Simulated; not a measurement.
# Tm6Sb2Fe, PBE: a self-consistent calculation at fixed positions

Program: an electronic-structure code (development build), plane waves with its own PAW datasets. The cell is a crystal's, with a point defect. It was generated, and needn't be a real material.

## Input

Lengths are in Å, energies in eV and positions fractional. Keys for the starting density, mixing and convergence are left out.

```yaml
crystal:
  lattice:
    - [7.965049, -0.107496, 0.068117]
    - [-4.075619, 7.162845, 0.078943]
    - [0.035043, 0.067126, 4.076789]
  atoms:
    - { symbol: Tm, position: [0.320335, 0.631643, 0.972339] }
    - { symbol: Sb, position: [0.675552, 0.358778, 0.95657] }
    - { symbol: Tm, position: [0.185532, 0.9766, 0.046782] }
    - { symbol: Tm, position: [0.740775, 0.809321, 0.037974] }
    - { symbol: Tm, position: [0.964128, 0.222899, 0.015984] }
    - { symbol: Tm, position: [0.624036, 0.004932, 0.520531] }
    - { symbol: Tm, position: [0.385458, 0.349775, 0.48506] }
    - { symbol: Sb, position: [0.956466, 0.620403, 0.46268] }
    - { symbol: Fe, position: [0.01196, 0.027101, 0.507594] }
kpoints:
  mp_grid: { grid: [3, 3, 5], shift: [0.5, 0.0, 0.0] }
magnetization:
  spin_polarized: false
scf:
  occupations: { method: fermi_dirac }
  lower_state_search: "off"
hamiltonian:
  pseudopotentials: { kind: paw }
  xc: pbe
basis:
  ecutwfc: 420
```

## Result

- Free energy: -94917.4773 eV per cell, -10546.3864 eV per atom (its zero depends on the PAW datasets)
- Energy extrapolated to zero smearing: -94916.4448 eV per cell
- Valence electrons: 184
- k-points at the start of the run: 23
- Spin: not polarised

Electrons near each atom are the smooth valence density's integral over a sphere (radii in Å: Tm 1.40, Sb 1.40, Fe 1.40). The spheres may overlap, only waves up to 11 Å⁻¹ are summed, and the values aren't ionic charges.

| Atom | Electrons |
|---|---|
| Tm 1 | 20.96 |
| Sb 2 | 13.22 |
| Tm 3 | 21.07 |
| Tm 4 | 21.12 |
| Tm 5 | 21.11 |
| Tm 6 | 21.00 |
| Tm 7 | 20.96 |
| Sb 8 | 13.07 |
| Fe 9 | 15.84 |

Long-wave Fourier components of the smooth valence density, as its integral over the cell times exp(-iG·r), in electrons:

| h k l | d, Å | Re | Im |
|---|---|---|---|
| 0 1 0 | 7.104 | 23.3 | -4.05 |
| 1 -1 0 | 7.027 | 23.3 | 16.5 |
| 1 0 0 | 6.867 | 9.59 | 2.71 |
| 1 -2 0 | 4.120 | 14.4 | 10.9 |
| 0 0 1 | 4.075 | 21.7 | -6.63 |
| 1 1 0 | 4.023 | 16.3 | 9.54 |
| 2 -1 0 | 3.981 | -3.75 | -15.2 |
| 0 1 1 | 3.586 | -1.22 | 10.8 |
| 1 0 1 | 3.553 | 11.8 | -11.6 |
| 0 2 0 | 3.552 | 8.29 | 4.67 |
| 1 -1 -1 | 3.526 | 2.06 | 22.8 |
| 1 -1 1 | 3.524 | -9.07 | 5.85 |
| 2 -2 0 | 3.514 | -15.6 | -15.0 |
| 0 1 -1 | 3.486 | -7.65 | 20.7 |

This state isn't known to be the ground state.
